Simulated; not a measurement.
# LiCs2F6Ga, PBE: a self-consistent calculation at fixed positions

Program: an electronic-structure code (development build), plane waves with its own PAW datasets. The cell is a slab in vacuum. It was generated, and needn't be a real material.

## Input

Lengths are in Å, energies in eV and positions fractional. Keys for the starting density, mixing and convergence are left out.

```yaml
crystal:
  lattice:
    - [10.700712, 0.0, 0.0]
    - [0.014932, 5.037788, 0.0]
    - [0.0, 0.0, 14.684367]
  atoms:
    - { symbol: Li, position: [0.086332, 0.522674, 0.055868] }
    - { symbol: Cs, position: [0.428042, 0.267224, 0.036665] }
    - { symbol: Cs, position: [0.763027, 0.744529, 0.051583] }
    - { symbol: F, position: [0.242694, 0.782464, 0.024996] }
    - { symbol: F, position: [0.520462, 0.742084, 0.171552] }
    - { symbol: F, position: [0.054877, 0.787564, 0.130605] }
    - { symbol: F, position: [0.175986, 0.266889, 0.138031] }
    - { symbol: F, position: [0.95753, 0.199777, 0.05257] }
    - { symbol: F, position: [0.666805, 0.205405, 0.174488] }
    - { symbol: Ga, position: [0.111987, 0.987193, 0.049953] }
kpoints:
  mp_grid: { grid: [2, 4, 1], shift: [0.0, 0.0, 0.0] }
magnetization:
  spin_polarized: false
scf:
  occupations: { method: fermi_dirac }
  lower_state_search: "off"
hamiltonian:
  pseudopotentials: { kind: paw }
  xc: pbe
basis:
  ecutwfc: 420
```

## Result

- Free energy: -20182.3464 eV per cell, -2018.2346 eV per atom (its zero depends on the PAW datasets)
- Energy extrapolated to zero smearing: -20182.2193 eV per cell
- Valence electrons: 76
- k-points at the start of the run: 6
- Spin: not polarised

Electrons near each atom are the smooth valence density's integral over a sphere (radii in Å: Li 1.40, Cs 1.40, F 0.96, Ga 1.40). The spheres may overlap, only waves up to 11 Å⁻¹ are summed, and the values aren't ionic charges.

| Atom | Electrons |
|---|---|
| Li 1 | 3.57 |
| Cs 2 | 6.67 |
| Cs 3 | 6.66 |
| F 4 | 6.72 |
| F 5 | 6.52 |
| F 6 | 6.82 |
| F 7 | 6.65 |
| F 8 | 6.66 |
| F 9 | 6.52 |
| Ga 10 | 13.46 |

Long-wave Fourier components of the smooth valence density, as its integral over the cell times exp(-iG·r), in electrons:

| h k l | d, Å | Re | Im |
|---|---|---|---|
| 0 0 1 | 14.684 | 59.9 | -36.2 |
| 1 0 0 | 10.701 | 11.3 | -11.6 |
| 1 0 1 | 8.648 | 11.1 | -14.5 |
| 1 0 -1 | 8.648 | 14.9 | -10.0 |
| 0 0 2 | 7.342 | 25.8 | -47.4 |
| 1 0 2 | 6.054 | 7.94 | -21.1 |
| 1 0 -2 | 6.054 | 20.1 | -2.99 |
| 2 0 0 | 5.350 | 4.00 | -21.4 |
| 0 1 0 | 5.038 | 13.5 | 1.38 |
| 2 0 1 | 5.027 | -13.3 | -17.9 |
| 2 0 -1 | 5.027 | 17.4 | -9.64 |
| 0 0 3 | 4.895 | 0.90 | -33.1 |
| 0 1 1 | 4.765 | 11.5 | -3.37 |
| 0 1 -1 | 4.765 | 12.1 | 6.76 |

This state isn't known to be the ground state.
